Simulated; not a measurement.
# Fe5Y, a composed functional: a self-consistent calculation at fixed positions

Program: an electronic-structure code (development build), plane waves with its own PAW datasets. The cell is disordered. It was generated, and needn't be a real material.

## Input

Lengths are in Å, energies in eV and positions fractional. Keys for the starting density, mixing and convergence are left out.

```yaml
crystal:
  lattice:
    - [4.779868, 0.490156, -0.574287]
    - [-0.375021, 4.499397, -0.680564]
    - [-0.586626, -0.573897, 4.351508]
  atoms:
    - { symbol: Fe, position: [0.780233, 0.588649, 0.241763] }
    - { symbol: Fe, position: [0.318357, 0.431706, 0.89256] }
    - { symbol: Fe, position: [0.607563, 0.726075, 0.717978] }
    - { symbol: "Y", position: [0.522614, 0.127051, 0.350467] }
    - { symbol: Fe, position: [0.144284, 0.929159, 0.610773] }
    - { symbol: Fe, position: [0.955643, 0.101106, 0.064858] }
kpoints:
  mp_grid: { grid: [4, 4, 5], shift: [0.0, 0.0, 0.0] }
magnetization:
  spin_polarized: false
scf:
  occupations: { method: fermi_dirac }
  lower_state_search: "off"
hamiltonian:
  pseudopotentials: { kind: paw }
  xc: { exchange: r2scan, correlation: pbesol }
basis:
  ecutwfc: 500
```

## Result

- Free energy: -26307.6882 eV per cell, -4384.6147 eV per atom (its zero depends on the PAW datasets)
- Energy extrapolated to zero smearing: -26307.4735 eV per cell
- Valence electrons: 91
- k-points at the start of the run: 42
- Spin: not polarised

Electrons near each atom are the smooth valence density's integral over a sphere (radii in Å: Fe 1.40, Y 1.40). The spheres may overlap, only waves up to 11 Å⁻¹ are summed, and the values aren't ionic charges.

| Atom | Electrons |
|---|---|
| Fe 1 | 15.94 |
| Fe 2 | 15.67 |
| Fe 3 | 15.94 |
| Y 4 | 9.21 |
| Fe 5 | 15.85 |
| Fe 6 | 15.80 |

Long-wave Fourier components of the smooth valence density, as its integral over the cell times exp(-iG·r), in electrons:

| h k l | d, Å | Re | Im |
|---|---|---|---|
| 1 0 0 | 4.669 | 0.08 | 3.67 |
| 0 1 0 | 4.402 | 2.53 | 7.31 |
| 0 0 1 | 4.125 | 6.16 | 5.50 |
| 1 0 -1 | 3.590 | -13.3 | 10.4 |
| 0 1 -1 | 3.505 | 1.22 | -15.8 |
| 1 -1 0 | 3.260 | 27.6 | -0.98 |
| 1 1 0 | 3.149 | 4.40 | -12.0 |
| 1 1 -1 | 3.107 | 5.41 | 1.24 |
| 1 0 1 | 2.756 | 22.9 | -8.83 |
| 0 1 1 | 2.679 | -19.1 | -11.1 |
| 1 -1 1 | 2.574 | -2.25 | 30.6 |
| 1 -1 -1 | 2.542 | 23.8 | 9.79 |
| 2 0 0 | 2.335 | -3.65 | -3.84 |
| 2 0 -1 | 2.305 | -13.7 | 20.4 |

This state isn't known to be the ground state.
